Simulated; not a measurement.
# Na4Ag2As2, PBE: a self-consistent calculation at fixed positions

Program: an electronic-structure code (development build), plane waves with its own PAW datasets. The cell is strained, with displaced atoms. It was generated, and needn't be a real material.

## Input

Lengths are in Å, energies in eV and positions fractional. Keys for the starting density, mixing and convergence are left out.

```yaml
crystal:
  lattice:
    - [4.37206, 3.738259, -0.01379]
    - [4.31472, -3.669778, 0.007377]
    - [0.004078, 0.016077, -5.657916]
  atoms:
    - { symbol: Na, position: [0.688601, 0.960397, 0.717487] }
    - { symbol: Na, position: [0.316233, 0.055108, 0.217123] }
    - { symbol: Na, position: [0.964969, 0.678765, 0.268478] }
    - { symbol: Na, position: [0.040683, 0.324895, 0.786481] }
    - { symbol: Ag, position: [0.509907, 0.504133, 0.995456] }
    - { symbol: Ag, position: [0.496752, 0.506506, 0.497976] }
    - { symbol: As, position: [0.191188, 0.792308, 0.740021] }
    - { symbol: As, position: [0.79695, 0.207489, 0.250658] }
kpoints:
  mp_grid: { grid: [3, 3, 3], shift: [0.5, 0.5, 0.5] }
magnetization:
  spin_polarized: false
scf:
  occupations: { method: fermi_dirac }
  lower_state_search: "off"
hamiltonian:
  pseudopotentials: { kind: paw }
  xc: pbe
basis:
  ecutwfc: 420
```

## Result

- Free energy: -30842.0539 eV per cell, -3855.2567 eV per atom (its zero depends on the PAW datasets)
- Energy extrapolated to zero smearing: -30842.0537 eV per cell
- Valence electrons: 104
- k-points at the start of the run: 14
- Spin: not polarised

Electrons near each atom are the smooth valence density's integral over a sphere (radii in Å: Na 1.40, Ag 1.40, As 1.40). The spheres may overlap, only waves up to 11 Å⁻¹ are summed, and the values aren't ionic charges.

| Atom | Electrons |
|---|---|
| Na 1 | 8.28 |
| Na 2 | 8.27 |
| Na 3 | 8.28 |
| Na 4 | 8.29 |
| Ag 5 | 18.08 |
| Ag 6 | 18.11 |
| As 7 | 14.01 |
| As 8 | 14.02 |

Long-wave Fourier components of the smooth valence density, as the integral over the cell of the density times exp(-iG·r), in electrons:

| h k l | d, Å | Re | Im |
|---|---|---|---|
| 1 0 0 | 5.680 | -15.5 | 0.84 |
| 0 0 1 | 5.658 | 0.01 | 0.09 |
| 0 1 0 | 5.593 | -18.2 | 0.46 |
| 1 1 0 | 4.343 | 36.0 | 0.15 |
| 1 0 1 | 4.019 | 13.1 | -0.89 |
| 1 0 -1 | 3.998 | -12.1 | -2.08 |
| 0 1 -1 | 3.984 | 13.5 | -3.88 |
| 0 1 1 | 3.971 | -14.7 | -4.16 |
| 1 -1 0 | 3.704 | 5.08 | -0.37 |
| 1 1 1 | 3.447 | -2.80 | -4.42 |
| 1 1 -1 | 3.443 | -0.15 | -5.59 |
| 1 -1 1 | 3.107 | -13.8 | -1.06 |
| 1 -1 -1 | 3.091 | 14.8 | -1.69 |
| 2 0 0 | 2.840 | 11.5 | -2.29 |

This state isn't known to be the ground state.
